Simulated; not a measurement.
# Ti4C2S2, a composed functional: a self-consistent calculation at fixed positions

Program: an electronic-structure code (development build), plane waves with its own PAW datasets. The cell is strained, with displaced atoms. It was generated, and needn't be a real material.

## Input

Lengths are in Å, energies in eV and positions fractional. Keys for the starting density, mixing and convergence are left out.

```yaml
crystal:
  lattice:
    - [1.601752, 2.810292, 0.066993]
    - [-1.682478, 2.856899, 0.107654]
    - [-0.14187, 0.351813, 11.761251]
  atoms:
    - { symbol: Ti, position: [0.327233, 0.334943, 0.098939] }
    - { symbol: Ti, position: [0.690991, 0.641021, 0.601418] }
    - { symbol: Ti, position: [0.321404, 0.325756, 0.399639] }
    - { symbol: Ti, position: [0.666157, 0.681401, 0.900966] }
    - { symbol: C, position: [0.984552, 0.987682, 0.00249] }
    - { symbol: C, position: [0.012489, 0.979419, 0.501505] }
    - { symbol: S, position: [0.665614, 0.663468, 0.25078] }
    - { symbol: S, position: [0.34148, 0.319158, 0.750196] }
kpoints:
  mp_grid: { grid: [6, 6, 2], shift: [0.5, 0.0, 0.0] }
magnetization:
  spin_polarized: false
scf:
  occupations: { method: gaussian, width: 0.1763 }
  lower_state_search: "off"
hamiltonian:
  pseudopotentials: { kind: paw }
  xc:
    exchange: { pbe: { weight: 1.0, kappa: 0.698, mu: 0.1823 } }
    correlation: pbe
basis:
  ecutwfc: 420
```

## Result

- Free energy: -12245.9671 eV per cell, -1530.7459 eV per atom (its zero depends on the PAW datasets)
- Energy extrapolated to zero smearing: -12245.9471 eV per cell
- Valence electrons: 68
- k-points at the start of the run: 36
- Spin: not polarised

Electrons near each atom are the smooth valence density's integral over a sphere (radii in Å: Ti 1.40, C 1.06, S 1.32). The spheres may overlap, only waves up to 11 Å⁻¹ are summed, and the values aren't ionic charges.

| Atom | Electrons |
|---|---|
| Ti 1 | 11.10 |
| Ti 2 | 11.08 |
| Ti 3 | 11.06 |
| Ti 4 | 11.06 |
| C 5 | 3.79 |
| C 6 | 3.77 |
| S 7 | 5.48 |
| S 8 | 5.49 |

Long-wave Fourier components of the smooth valence density, as its integral over the cell times exp(-iG·r), in electrons:

| h k l | d, Å | Re | Im |
|---|---|---|---|
| 0 0 1 | 11.742 | 0.14 | 0.04 |
| 0 0 2 | 5.871 | 10.2 | -0.15 |
| 0 0 3 | 3.914 | 0.64 | -0.11 |
| 0 0 4 | 2.936 | -13.2 | -0.16 |
| 0 1 0 | 2.874 | -11.8 | -0.12 |
| 1 1 0 | 2.829 | -13.1 | 0.17 |
| 0 1 1 | 2.825 | -8.88 | 0.65 |
| 1 0 0 | 2.806 | -10.1 | 0.17 |
| 1 1 1 | 2.789 | 9.33 | 0.93 |
| 0 1 -1 | 2.759 | 10.6 | 0.94 |
| 1 0 1 | 2.736 | -11.4 | 0.14 |
| 1 0 -1 | 2.723 | 9.36 | 0.09 |
| 1 1 -1 | 2.713 | -9.43 | 0.76 |
| 0 1 2 | 2.635 | 1.31 | 1.89 |

This state isn't known to be the ground state.
